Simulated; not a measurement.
# Mg4Na4As4, PBE: a self-consistent calculation at fixed positions

Program: an electronic-structure code (development build), plane waves with its own PAW datasets. The cell is a slab in vacuum. It was generated, and needn't be a real material.

## Input

Lengths are in Å, energies in eV and positions fractional. Keys for the starting density, mixing and convergence are left out.

```yaml
crystal:
  lattice:
    - [4.431422, 0.0, 0.0]
    - [-0.027496, -4.502064, 0.0]
    - [0.0, 0.0, 23.901236]
  atoms:
    - { symbol: Mg, position: [0.98234, 0.014042, 0.275613] }
    - { symbol: Mg, position: [0.993695, 0.948508, 0.561375] }
    - { symbol: Mg, position: [0.486871, 0.466191, 0.270894] }
    - { symbol: Mg, position: [0.490702, 0.471258, 0.576508] }
    - { symbol: Na, position: [0.019236, 0.523997, 0.1648] }
    - { symbol: Na, position: [0.014006, 0.452848, 0.471994] }
    - { symbol: Na, position: [0.490452, 0.024779, 0.077428] }
    - { symbol: Na, position: [0.528846, 0.977336, 0.377763] }
    - { symbol: As, position: [0.999784, 0.490254, 0.036858] }
    - { symbol: As, position: [0.056908, 0.510551, 0.330289] }
    - { symbol: As, position: [0.523252, 0.995373, 0.201599] }
    - { symbol: As, position: [0.4768, 0.989423, 0.490058] }
kpoints:
  mp_grid: { grid: [4, 4, 1], shift: [0.0, 0.0, 0.0] }
magnetization:
  spin_polarized: false
scf:
  occupations: { method: fermi_dirac }
  lower_state_search: "off"
hamiltonian:
  pseudopotentials: { kind: paw }
  xc: pbe
basis:
  ecutwfc: 420
```

## Result

- Free energy: -33067.4622 eV per cell, -2755.6218 eV per atom (its zero depends on the PAW datasets)
- Energy extrapolated to zero smearing: -33067.3450 eV per cell
- Valence electrons: 136
- k-points at the start of the run: 10
- Spin: not polarised

Electrons near each atom are the smooth valence density's integral over a sphere (radii in Å: Mg 1.40, Na 1.40, As 1.40). The spheres may overlap, only waves up to 11 Å⁻¹ are summed, and the values aren't ionic charges.

| Atom | Electrons |
|---|---|
| Mg 1 | 9.02 |
| Mg 2 | 8.82 |
| Mg 3 | 9.08 |
| Mg 4 | 8.73 |
| Na 5 | 8.23 |
| Na 6 | 8.26 |
| Na 7 | 8.20 |
| Na 8 | 8.27 |
| As 9 | 13.59 |
| As 10 | 14.18 |
| As 11 | 14.03 |
| As 12 | 14.00 |

Long-wave Fourier components of the smooth valence density, as its integral over the cell times exp(-iG·r), in electrons:

| h k l | d, Å | Re | Im |
|---|---|---|---|
| 0 0 1 | 23.901 | -26.7 | -62.5 |
| 0 0 2 | 11.951 | 11.0 | -12.8 |
| 0 0 3 | 7.967 | -6.36 | 13.2 |
| 0 0 4 | 5.975 | 22.8 | -28.7 |
| 0 0 5 | 4.780 | -5.31 | -3.71 |
| 0 1 0 | 4.502 | 0.13 | -1.24 |
| 1 0 0 | 4.431 | -0.47 | -4.94 |
| 0 1 1 | 4.424 | -11.3 | -2.54 |
| 0 1 -1 | 4.424 | -9.23 | -0.80 |
| 1 0 1 | 4.357 | 7.20 | 3.15 |
| 1 0 -1 | 4.357 | 11.3 | 3.53 |
| 0 1 2 | 4.213 | 0.04 | -3.80 |
| 0 1 -2 | 4.213 | -0.13 | 2.92 |
| 1 0 2 | 4.155 | 5.22 | 4.28 |

This state isn't known to be the ground state.
